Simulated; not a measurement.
# InKRb2F6, CAM-B3LYP: a self-consistent calculation at fixed positions

Program: an electronic-structure code (development build), plane waves with its own PAW datasets. The cell matches entry 1529482 of the Crystallography Open Database, at 1.032 times its volume per atom.

## Input

Lengths are in Å, energies in eV and positions fractional. Keys for the starting density, mixing and convergence are left out.

```yaml
crystal:
  lattice:
    - [0.0, 4.594087, 4.594087]
    - [4.594087, 0.0, 4.594087]
    - [4.594087, 4.594087, 0.0]
  atoms:
    - { symbol: In, position: [0.0, 0.0, 0.0] }
    - { symbol: K, position: [0.5, 0.5, 0.5] }
    - { symbol: Rb, position: [0.25, 0.25, 0.25] }
    - { symbol: Rb, position: [0.75, 0.75, 0.75] }
    - { symbol: F, position: [0.228, 0.228, 0.772] }
    - { symbol: F, position: [0.772, 0.772, 0.228] }
    - { symbol: F, position: [0.772, 0.228, 0.228] }
    - { symbol: F, position: [0.228, 0.772, 0.772] }
    - { symbol: F, position: [0.228, 0.772, 0.228] }
    - { symbol: F, position: [0.772, 0.228, 0.772] }
kpoints:
  mp_grid: { grid: [2, 2, 2], shift: [0, 0, 0] }
magnetization:
  spin_polarized: false
scf:
  occupations: { method: fermi_dirac }
hamiltonian:
  pseudopotentials: { kind: paw }
  xc: cam_b3lyp
basis:
  ecutwfc: 420
```

## Result

The hybrid ran on the mesh above. Its free energy and density were then corrected to a 4×4×4 mesh, by adding the change that a BLYP run showed between the two meshes.

- Free energy: -18601.5406 eV per cell, -1860.1541 eV per atom (its zero depends on the PAW datasets)
- Valence electrons: 82
- k-points at the start of the run: 3
- Spin: not polarised

Electrons near each atom are the smooth valence density's integral over a sphere (radii in Å: In 1.40, K 1.40, Rb 1.40, F 0.96). The spheres may overlap, only waves up to 11 Å⁻¹ are summed, and the values aren't ionic charges.

| Atom | Electrons |
|---|---|
| In 1 | 11.60 |
| K 2 | 7.92 |
| Rb 3 | 7.42 |
| Rb 4 | 7.42 |
| F 5 | 6.73 |
| F 6 | 6.73 |
| F 7 | 6.73 |
| F 8 | 6.73 |
| F 9 | 6.73 |
| F 10 | 6.73 |

Long-wave Fourier components of the smooth valence density, as its integral over the cell times exp(-iG·r), in electrons:

| h k l | d, Å | Re | Im |
|---|---|---|---|
| 0 0 1 | 5.305 | 8.61 | 0.00 |
| 0 1 0 | 5.305 | 8.61 | 0.00 |
| 1 0 0 | 5.305 | 8.61 | 0.00 |
| 1 1 1 | 5.305 | 8.61 | 0.00 |
| 0 1 1 | 4.594 | 17.6 | 0.00 |
| 1 0 1 | 4.594 | 17.6 | 0.00 |
| 1 1 0 | 4.594 | 17.6 | 0.00 |
| 0 1 -1 | 3.248 | 11.8 | 0.00 |
| 1 0 -1 | 3.248 | 11.8 | 0.00 |
| 1 1 2 | 3.248 | 11.8 | 0.00 |
| 1 2 1 | 3.248 | 11.8 | 0.00 |
| 1 -1 0 | 3.248 | 11.8 | 0.00 |
| 2 1 1 | 3.248 | 11.8 | 0.00 |
| 0 1 2 | 2.770 | 0.94 | 0.00 |

This state isn't known to be the ground state.
